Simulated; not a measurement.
# Ag, HSE06: a self-consistent calculation at fixed positions

Program: an electronic-structure code (development build), plane waves with its own PAW datasets. The system is an isolated atom, molecule or cluster in a periodic box.

## Input

Lengths are in Å, energies in eV and positions fractional. Keys for the starting density, mixing and convergence are left out.

```yaml
crystal:
  lattice:
    - [10.039784, 0.0, 0.0]
    - [0.0, 10.244859, 0.0]
    - [0.0, 0.0, 10.332389]
  atoms:
    - { symbol: Ag, position: [0.5, 0.5, 0.5], spin: 1.0 }
kpoints:
  mp_grid: { grid: [1, 1, 1], shift: [0, 0, 0] }
magnetization:
  spin_polarized: true
scf:
  occupations: { method: gaussian, width: 0.158 }
hamiltonian:
  pseudopotentials: { kind: paw }
  xc: hse06
basis:
  ecutwfc: 420
```

## Result

- Free energy: -7591.4337 eV per cell, -7591.4337 eV per atom (its zero depends on the PAW datasets)
- Valence electrons: 19
- k-points at the start of the run: 1
- Spin: collinear
- Total spin moment of the cell: about 1.0 μB

Electrons near each atom are the smooth valence density's integral over a sphere (radii in Å: Ag 1.40). The spheres may overlap, only waves up to 11 Å⁻¹ are summed, and the values aren't ionic charges. The spin moments are the program's own, from other spheres that don't overlap.

| Atom | Electrons | Spin moment, μB |
|---|---|---|
| Ag 1 | 17.82 | 1.00 |

Long-wave Fourier components of the smooth valence density, as its integral over the cell times exp(-iG·r), in electrons:

| h k l | d, Å | Re | Im |
|---|---|---|---|
| 0 0 1 | 10.332 | -18.3 | 0.00 |
| 0 1 0 | 10.245 | -18.2 | 0.00 |
| 1 0 0 | 10.040 | -18.2 | 0.00 |
| 0 1 1 | 7.275 | 17.6 | 0.00 |
| 0 1 -1 | 7.275 | 17.6 | 0.00 |
| 1 0 1 | 7.200 | 17.5 | 0.00 |
| 1 0 -1 | 7.200 | 17.5 | 0.00 |
| 1 1 0 | 7.171 | 17.5 | 0.00 |
| 1 -1 0 | 7.171 | 17.5 | 0.00 |
| 1 1 1 | 5.891 | -16.9 | 0.00 |
| 1 1 -1 | 5.891 | -16.9 | 0.00 |
| 1 -1 1 | 5.891 | -16.9 | 0.00 |
| 1 -1 -1 | 5.891 | -16.9 | 0.00 |
| 0 0 2 | 5.166 | 16.3 | 0.00 |

This state isn't known to be the ground state.
